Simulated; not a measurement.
# Ti, a composed functional: a self-consistent calculation at fixed positions

Program: an electronic-structure code (development build), plane waves with its own PAW datasets. The cell is a known structure type with other elements put in, at an estimated volume. It was generated, and needn't be a real material.

## Input

Lengths are in Å, energies in eV and positions fractional. Keys for the starting density, mixing and convergence are left out.

```yaml
crystal:
  lattice:
    - [-1.574957, 1.574957, 1.574957]
    - [1.574957, -1.574957, 1.574957]
    - [1.574957, 1.574957, -1.574957]
  atoms:
    - { symbol: Ti, position: [0.0, 0.0, 0.0], spin: 1.0 }
kpoints:
  mp_grid: { grid: [8, 8, 8], shift: [0, 0, 0] }
magnetization:
  spin_polarized: true
scf:
  occupations: { method: cold, width: 0.0895 }
hamiltonian:
  pseudopotentials: { kind: paw }
  xc:
    exchange: pbe
    correlation: pbe
    exx: { coeff: 0.375, omega: 0.239 }
basis:
  ecutwfc: 420
```

## Result

- Free energy: -2498.6548 eV per cell, -2498.6548 eV per atom (its zero depends on the PAW datasets)
- Energy extrapolated to zero smearing: -2498.6549 eV per cell
- Valence electrons: 12
- k-points at the start of the run: 29
- Spin: collinear
- Total spin moment of the cell: about 1.6 μB

Electrons near each atom are the smooth valence density's integral over a sphere (radii in Å: Ti 1.40). The spheres may overlap, only waves up to 11 Å⁻¹ are summed, and the values aren't ionic charges. The spin moments are the program's own, from other spheres that don't overlap.

| Atom | Electrons | Spin moment, μB |
|---|---|---|
| Ti 1 | 11.09 | 1.11 |

Long-wave Fourier components of the smooth valence density, as its integral over the cell times exp(-iG·r), in electrons:

| h k l | d, Å | Re | Im |
|---|---|---|---|
| 0 0 1 | 2.227 | 5.41 | 0.00 |
| 0 1 0 | 2.227 | 5.41 | 0.00 |
| 0 1 -1 | 2.227 | 5.41 | 0.00 |
| 1 0 0 | 2.227 | 5.41 | 0.00 |
| 1 0 -1 | 2.227 | 5.41 | 0.00 |
| 1 -1 0 | 2.227 | 5.41 | 0.00 |
| 1 1 -1 | 1.575 | 3.34 | 0.00 |
| 1 -1 1 | 1.575 | 3.34 | 0.00 |
| 1 -1 -1 | 1.575 | 3.34 | 0.00 |
| 2 0 -1 | 1.286 | 2.04 | 0.00 |
| 2 -1 0 | 1.286 | 2.04 | 0.00 |
| 0 1 1 | 1.286 | 2.04 | 0.00 |
| 0 1 -2 | 1.286 | 2.04 | 0.00 |
| 0 2 -1 | 1.286 | 2.04 | 0.00 |

This state isn't known to be the ground state.
